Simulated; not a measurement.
# LaAlO3, PBE: a self-consistent calculation at fixed positions

Program: an electronic-structure code (development build), plane waves with its own PAW datasets. The cell is strained, with displaced atoms. It was generated, and needn't be a real material.

## Input

Lengths are in Å, energies in eV and positions fractional. Keys for the starting density, mixing and convergence are left out.

```yaml
crystal:
  lattice:
    - [3.818345, -0.091348, 0.059681]
    - [-0.091348, 3.665132, 0.084127]
    - [0.059681, 0.084127, 3.776231]
  atoms:
    - { symbol: La, position: [0.000108, 0.985161, 0.996939] }
    - { symbol: Al, position: [0.485404, 0.487656, 0.485854] }
    - { symbol: O, position: [0.988574, 0.501282, 0.524777] }
    - { symbol: O, position: [0.498908, 0.992906, 0.508379] }
    - { symbol: O, position: [0.487703, 0.499647, 0.005723] }
kpoints:
  mp_grid: { grid: [5, 5, 5], shift: [0.5, 0.5, 0.5] }
magnetization:
  spin_polarized: false
scf:
  occupations: { method: fermi_dirac, width: 0.0156 }
  lower_state_search: "off"
hamiltonian:
  pseudopotentials: { kind: paw }
  xc: pbe
basis:
  ecutwfc: 420
```

## Result

- Free energy: -8498.4673 eV per cell, -1699.6935 eV per atom (its zero depends on the PAW datasets)
- Energy extrapolated to zero smearing: -8498.4673 eV per cell
- Valence electrons: 32
- k-points at the start of the run: 63
- Spin: not polarised

Electrons near each atom are the smooth valence density's integral over a sphere (radii in Å: La 1.40, Al 1.40, O 0.95). The spheres may overlap, only waves up to 11 Å⁻¹ are summed, and the values aren't ionic charges.

| Atom | Electrons |
|---|---|
| La 1 | 8.23 |
| Al 2 | 4.32 |
| O 3 | 5.81 |
| O 4 | 5.85 |
| O 5 | 5.83 |

Long-wave Fourier components of the smooth valence density, as the integral over the cell of the density times exp(-iG·r), in electrons:

| h k l | d, Å | Re | Im |
|---|---|---|---|
| 1 0 0 | 3.813 | -0.47 | -0.17 |
| 0 0 1 | 3.772 | -0.43 | 0.89 |
| 0 1 0 | 3.659 | -0.57 | 0.69 |
| 1 0 1 | 2.727 | -0.57 | 0.13 |
| 1 -1 0 | 2.709 | -0.64 | -0.17 |
| 0 1 1 | 2.689 | -0.75 | -0.07 |
| 1 0 -1 | 2.638 | -0.61 | -1.24 |
| 1 1 0 | 2.577 | -0.87 | 0.18 |
| 0 1 -1 | 2.567 | -0.92 | 0.26 |
| 1 -1 -1 | 2.211 | 12.4 | 1.05 |
| 1 -1 1 | 2.189 | 12.3 | -0.60 |
| 1 1 1 | 2.184 | 12.3 | 0.02 |
| 1 1 -1 | 2.075 | 11.2 | 1.54 |
| 2 0 0 | 1.907 | 9.56 | 0.87 |

This state isn't known to be the ground state.
